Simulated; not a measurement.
# RhPr, a composed functional: a self-consistent calculation at fixed positions

Program: an electronic-structure code (development build), plane waves with its own PAW datasets. The cell is a known structure type with other elements put in, at an estimated volume. It was generated, and needn't be a real material.

## Input

Lengths are in Å, energies in eV and positions fractional. Keys for the starting density, mixing and convergence are left out.

```yaml
crystal:
  lattice:
    - [0.0, 2.643223, 2.643223]
    - [2.643223, 0.0, 2.643223]
    - [2.643223, 2.643223, 0.0]
  atoms:
    - { symbol: Rh, position: [0.0, 0.0, 0.0] }
    - { symbol: Pr, position: [0.5, 0.5, 0.5] }
kpoints:
  mp_grid: { grid: [6, 6, 6], shift: [0.0, 0.0, 0.0] }
magnetization:
  spin_polarized: false
scf:
  occupations: { method: fermi_dirac, width: 0.012 }
  lower_state_search: standard
hamiltonian:
  pseudopotentials: { kind: paw }
  xc: { exchange: r2scan, correlation: pbesol }
basis:
  ecutwfc: 500
```

## Result

- Free energy: -13381.6988 eV per cell, -6690.8494 eV per atom (its zero depends on the PAW datasets)
- Energy extrapolated to zero smearing: -13381.6969 eV per cell
- Valence electrons: 30
- k-points at the start of the run: 112 (the crystal's symmetry wasn't imposed)
- Spin: not polarised

Electrons near each atom are the smooth valence density's integral over a sphere (radii in Å: Rh 1.40, Pr 1.40). The spheres may overlap, only waves up to 11 Å⁻¹ are summed, and the values aren't ionic charges.

| Atom | Electrons |
|---|---|
| Rh 1 | 16.81 |
| Pr 2 | 10.95 |

Long-wave Fourier components of the smooth valence density, as its integral over the cell times exp(-iG·r), in electrons:

| h k l | d, Å | Re | Im |
|---|---|---|---|
| 0 0 1 | 3.052 | 5.23 | 0.00 |
| 0 1 0 | 3.052 | 5.23 | 0.00 |
| 1 0 0 | 3.052 | 5.23 | 0.00 |
| 1 1 1 | 3.052 | 5.23 | 0.00 |
| 0 1 1 | 2.643 | 14.1 | 0.00 |
| 1 0 1 | 2.643 | 14.1 | 0.00 |
| 1 1 0 | 2.643 | 14.1 | 0.00 |
| 0 1 -1 | 1.869 | 7.76 | 0.00 |
| 1 0 -1 | 1.869 | 7.76 | 0.00 |
| 1 1 2 | 1.869 | 7.76 | 0.00 |
| 1 2 1 | 1.869 | 7.76 | 0.00 |
| 1 -1 0 | 1.869 | 7.76 | 0.00 |
| 2 1 1 | 1.869 | 7.76 | 0.00 |
| 0 1 2 | 1.594 | 3.55 | 0.00 |

This state isn't known to be the ground state.
